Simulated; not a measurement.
# Hf2CaWO6, r2SCAN: a self-consistent calculation at fixed positions

Program: an electronic-structure code (development build), plane waves with its own PAW datasets. The cell is a known structure type with other elements put in, at an estimated volume. It was generated, and needn't be a real material.

## Input

Lengths are in Å, energies in eV and positions fractional. Keys for the starting density, mixing and convergence are left out.

```yaml
crystal:
  lattice:
    - [0.0, 5.426602, 0.0]
    - [5.426602, 0.0, 0.0]
    - [2.713301, 2.713301, -3.839357]
  atoms:
    - { symbol: Hf, position: [0.75, 0.25, 0.5] }
    - { symbol: Hf, position: [0.25, 0.75, 0.5] }
    - { symbol: Ca, position: [0.0, 0.0, 0.0] }
    - { symbol: W, position: [0.5, 0.5, 0.0] }
    - { symbol: O, position: [0.2733, 0.2733, 0.4534] }
    - { symbol: O, position: [0.7267, 0.7267, 0.5466] }
    - { symbol: O, position: [0.2793, 0.26188, 0.0] }
    - { symbol: O, position: [0.26188, 0.7207, 0.0] }
    - { symbol: O, position: [0.7207, 0.73812, 0.0] }
    - { symbol: O, position: [0.73812, 0.2793, 0.0] }
kpoints:
  mp_grid: { grid: [4, 4, 5], shift: [0.5, 0.5, 0.0] }
magnetization:
  spin_polarized: false
scf:
  occupations: { method: fermi_dirac }
  lower_state_search: "off"
hamiltonian:
  pseudopotentials: { kind: paw }
  xc: r2scan
basis:
  ecutwfc: 500
```

## Result

- Free energy: -47093.9460 eV per cell, -4709.3946 eV per atom (its zero depends on the PAW datasets)
- Energy extrapolated to zero smearing: -47093.8628 eV per cell
- Valence electrons: 112
- k-points at the start of the run: 40
- Spin: not polarised

Electrons near each atom are the smooth valence density's integral over a sphere (radii in Å: Hf 1.40, Ca 1.40, W 1.40, O 0.95). The spheres may overlap, only waves up to 11 Å⁻¹ are summed, and the values aren't ionic charges.

| Atom | Electrons |
|---|---|
| Hf 1 | 23.62 |
| Hf 2 | 23.62 |
| Ca 3 | 9.58 |
| W 4 | 16.13 |
| O 5 | 5.96 |
| O 6 | 5.96 |
| O 7 | 5.94 |
| O 8 | 5.94 |
| O 9 | 5.94 |
| O 10 | 5.94 |

Long-wave Fourier components of the smooth valence density, as its integral over the cell times exp(-iG·r), in electrons:

| h k l | d, Å | Re | Im |
|---|---|---|---|
| 0 1 0 | 4.432 | -6.77 | 0.00 |
| 0 1 1 | 4.432 | -6.77 | 0.00 |
| 1 0 0 | 4.432 | -6.77 | 0.00 |
| 1 0 1 | 4.432 | -6.77 | 0.00 |
| 0 0 1 | 3.839 | -13.0 | 0.00 |
| 1 1 1 | 3.837 | -13.1 | 0.00 |
| 1 -1 0 | 3.837 | -13.1 | 0.00 |
| 1 1 0 | 2.714 | 36.2 | 0.00 |
| 1 1 2 | 2.714 | 36.2 | 0.00 |
| 1 -1 1 | 2.714 | 36.2 | 0.00 |
| 1 -1 -1 | 2.714 | 36.2 | 0.00 |
| 0 2 1 | 2.713 | 36.3 | 0.00 |
| 2 0 1 | 2.713 | 36.3 | 0.00 |
| 0 1 2 | 2.315 | 0.46 | 0.00 |

This state isn't known to be the ground state.
